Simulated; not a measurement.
# Bi4Nd2Au2, PBE: a self-consistent calculation at fixed positions

Program: an electronic-structure code (development build), plane waves with its own PAW datasets. The cell is strained, with displaced atoms. It was generated, and needn't be a real material.

## Input

Lengths are in Å, energies in eV and positions fractional. Keys for the starting density, mixing and convergence are left out.

```yaml
crystal:
  lattice:
    - [4.629462, 0.000113, -0.000785]
    - [0.000113, 4.630009, -0.000826]
    - [-0.001681, -0.00177, 9.917496]
  atoms:
    - { symbol: Bi, position: [0.267676, 0.269112, 0.817313] }
    - { symbol: Bi, position: [0.757804, 0.772668, 0.186083] }
    - { symbol: Nd, position: [0.777907, 0.741729, 0.769298] }
    - { symbol: Nd, position: [0.227407, 0.251522, 0.239338] }
    - { symbol: Bi, position: [0.763776, 0.266157, 0.499133] }
    - { symbol: Bi, position: [0.239102, 0.756183, 0.508758] }
    - { symbol: Au, position: [0.730856, 0.266757, 0.000376] }
    - { symbol: Au, position: [0.263237, 0.749115, 0.990459] }
kpoints:
  mp_grid: { grid: [4, 4, 2], shift: [0.5, 0.5, 0.0] }
magnetization:
  spin_polarized: false
scf:
  occupations: { method: fermi_dirac }
  lower_state_search: "off"
hamiltonian:
  pseudopotentials: { kind: paw }
  xc: pbe
basis:
  ecutwfc: 420
```

## Result

- Free energy: -90548.1887 eV per cell, -11318.5236 eV per atom (its zero depends on the PAW datasets)
- Energy extrapolated to zero smearing: -90547.5870 eV per cell
- Valence electrons: 126
- k-points at the start of the run: 16
- Spin: not polarised

Electrons near each atom are the smooth valence density's integral over a sphere (radii in Å: Bi 1.40, Nd 1.40, Au 1.40). The spheres may overlap, only waves up to 11 Å⁻¹ are summed, and the values aren't ionic charges.

| Atom | Electrons |
|---|---|
| Bi 1 | 12.95 |
| Bi 2 | 12.92 |
| Nd 3 | 11.54 |
| Nd 4 | 11.52 |
| Bi 5 | 12.86 |
| Bi 6 | 12.86 |
| Au 7 | 17.88 |
| Au 8 | 17.88 |

Long-wave Fourier components of the smooth valence density, as its integral over the cell times exp(-iG·r), in electrons:

| h k l | d, Å | Re | Im |
|---|---|---|---|
| 0 0 1 | 9.918 | 21.8 | 1.55 |
| 0 0 2 | 4.959 | 18.8 | 2.10 |
| 0 1 0 | 4.630 | -2.75 | 0.10 |
| 1 0 0 | 4.630 | 1.05 | -0.05 |
| 0 1 -1 | 4.196 | -0.40 | 3.21 |
| 1 0 -1 | 4.196 | -7.44 | 1.56 |
| 0 1 1 | 4.195 | -1.53 | -2.60 |
| 1 0 1 | 4.194 | -1.74 | -1.01 |
| 0 1 -2 | 3.385 | -11.3 | 1.71 |
| 1 0 -2 | 3.385 | -14.0 | 1.02 |
| 0 1 2 | 3.384 | 7.88 | -1.98 |
| 1 0 2 | 3.383 | 7.53 | -1.09 |
| 0 0 3 | 3.306 | -12.6 | 4.34 |
| 1 1 0 | 3.274 | 11.2 | 1.38 |

This state isn't known to be the ground state.
